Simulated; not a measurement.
# OsGe2Li, a composed functional: a self-consistent calculation at fixed positions

Program: an electronic-structure code (development build), plane waves with its own PAW datasets. The cell is a known structure type with other elements put in, then strained and with its atoms displaced. It was generated, and needn't be a real material.

## Input

Lengths are in Å, energies in eV and positions fractional. Keys for the starting density, mixing and convergence are left out.

```yaml
crystal:
  lattice:
    - [0.032231, 3.024944, 3.038301]
    - [3.033785, 0.031924, 3.038608]
    - [3.051033, 3.042499, 0.014676]
  atoms:
    - { symbol: Os, position: [0.505246, 0.511401, 0.493883] }
    - { symbol: Ge, position: [0.220233, 0.254154, 0.260351] }
    - { symbol: Ge, position: [0.752463, 0.758262, 0.732087] }
    - { symbol: Li, position: [0.025756, 0.94643, 0.022182] }
kpoints:
  mp_grid: { grid: [3, 3, 3], shift: [0, 0, 0] }
magnetization:
  spin_polarized: false
scf:
  occupations: { method: fermi_dirac }
hamiltonian:
  pseudopotentials: { kind: paw }
  xc: { exchange: pbesol, correlation: pbesol, exx: { coeff: 0.098 } }
basis:
  ecutwfc: 420
```

## Result

The hybrid ran on the mesh above. Its free energy and density were then corrected to a 5×5×5 mesh, by adding the change that a PBEsol run showed between the two meshes.

- Free energy: -19985.4767 eV per cell, -4996.3692 eV per atom (its zero depends on the PAW datasets)
- Valence electrons: 47
- k-points at the start of the run: 14
- Spin: not polarised

Electrons near each atom are the smooth valence density's integral over a sphere (radii in Å: Os 1.40, Ge 1.40, Li 1.40). The spheres may overlap, only waves up to 11 Å⁻¹ are summed, and the values aren't ionic charges.

| Atom | Electrons |
|---|---|
| Os 1 | 15.16 |
| Ge 2 | 13.18 |
| Ge 3 | 13.15 |
| Li 4 | 3.24 |

Long-wave Fourier components of the smooth valence density, as its integral over the cell times exp(-iG·r), in electrons:

| h k l | d, Å | Re | Im |
|---|---|---|---|
| 1 1 1 | 3.523 | -9.07 | 0.76 |
| 0 0 1 | 3.501 | -10.4 | -0.75 |
| 0 1 0 | 3.474 | -8.28 | 1.45 |
| 1 0 0 | 3.474 | -6.37 | 0.20 |
| 1 1 0 | 3.031 | -8.23 | -1.54 |
| 0 1 1 | 3.026 | -8.28 | 0.37 |
| 1 0 1 | 3.017 | -8.29 | -2.66 |
| 1 1 2 | 2.154 | 22.6 | 1.13 |
| 1 2 1 | 2.147 | 22.5 | 0.26 |
| 2 1 1 | 2.143 | 22.2 | 1.62 |
| 1 0 -1 | 2.136 | 22.2 | 0.49 |
| 0 1 -1 | 2.134 | 22.2 | -0.88 |
| 1 -1 0 | 2.119 | 21.9 | 1.37 |
| 1 2 2 | 1.836 | -3.52 | 0.68 |

This state isn't known to be the ground state.
